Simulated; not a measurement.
# AsH6, r2SCAN: a self-consistent calculation at fixed positions

Program: an electronic-structure code (development build), plane waves with its own PAW datasets. The system is an isolated atom, molecule or cluster in a periodic box.

## Input

Lengths are in Å, energies in eV and positions fractional. Keys for the starting density, mixing and convergence are left out.

```yaml
crystal:
  lattice:
    - [10.996099, 0.0, 0.0]
    - [0.0, 10.996099, 0.0]
    - [0.0, 0.0, 10.996099]
  atoms:
    - { symbol: As, position: [0.5, 0.5, 0.5] }
    - { symbol: H, position: [0.631055985, 0.5, 0.5] }
    - { symbol: H, position: [0.5, 0.631055985, 0.5] }
    - { symbol: H, position: [0.368944015, 0.5, 0.5] }
    - { symbol: H, position: [0.5, 0.368944015, 0.5] }
    - { symbol: H, position: [0.5, 0.5, 0.631055985] }
    - { symbol: H, position: [0.5, 0.5, 0.368944015] }
  symmetry: { detect: false, time_reversal: true }
kpoints:
  mp_grid: { grid: [1, 1, 1], shift: [0.0, 0.0, 0.0] }
magnetization:
  spin_polarized: false
scf:
  occupations: { method: gaussian, width: 0.0587 }
  lower_state_search: "off"
hamiltonian:
  pseudopotentials: { kind: paw }
  xc: r2scan
total_charge: 1
basis:
  ecutwfc: 500
```

## Result

- Free energy: -4946.5424 eV per cell, -706.6489 eV per atom (its zero depends on the PAW datasets)
- Energy extrapolated to zero smearing: -4946.5092 eV per cell
- Valence electrons: 20
- k-points at the start of the run: 1
- Spin: not polarised

Electrons near each atom are the smooth valence density's integral over a sphere (radii in Å: As 1.40, H 0.66). The spheres may overlap, only waves up to 11 Å⁻¹ are summed, and the values aren't ionic charges.

| Atom | Electrons |
|---|---|
| As 1 | 15.63 |
| H 2 | 0.71 |
| H 3 | 0.71 |
| H 4 | 0.71 |
| H 5 | 0.71 |
| H 6 | 0.71 |
| H 7 | 0.71 |

Long-wave Fourier components of the smooth valence density, as its integral over the cell times exp(-iG·r), in electrons:

| h k l | d, Å | Re | Im |
|---|---|---|---|
| 0 0 1 | 10.996 | -18.8 | 0.00 |
| 0 1 0 | 10.996 | -18.8 | 0.00 |
| 1 0 0 | 10.996 | -18.8 | 0.00 |
| 0 1 1 | 7.775 | 17.7 | 0.00 |
| 0 1 -1 | 7.775 | 17.7 | 0.00 |
| 1 0 1 | 7.775 | 17.7 | 0.00 |
| 1 0 -1 | 7.775 | 17.7 | 0.00 |
| 1 1 0 | 7.775 | 17.7 | 0.00 |
| 1 -1 0 | 7.775 | 17.7 | 0.00 |
| 1 1 1 | 6.349 | -16.7 | 0.00 |
| 1 1 -1 | 6.349 | -16.7 | 0.00 |
| 1 -1 1 | 6.349 | -16.7 | 0.00 |
| 1 -1 -1 | 6.349 | -16.7 | 0.00 |
| 0 0 2 | 5.498 | 16.0 | 0.00 |

This state isn't known to be the ground state.
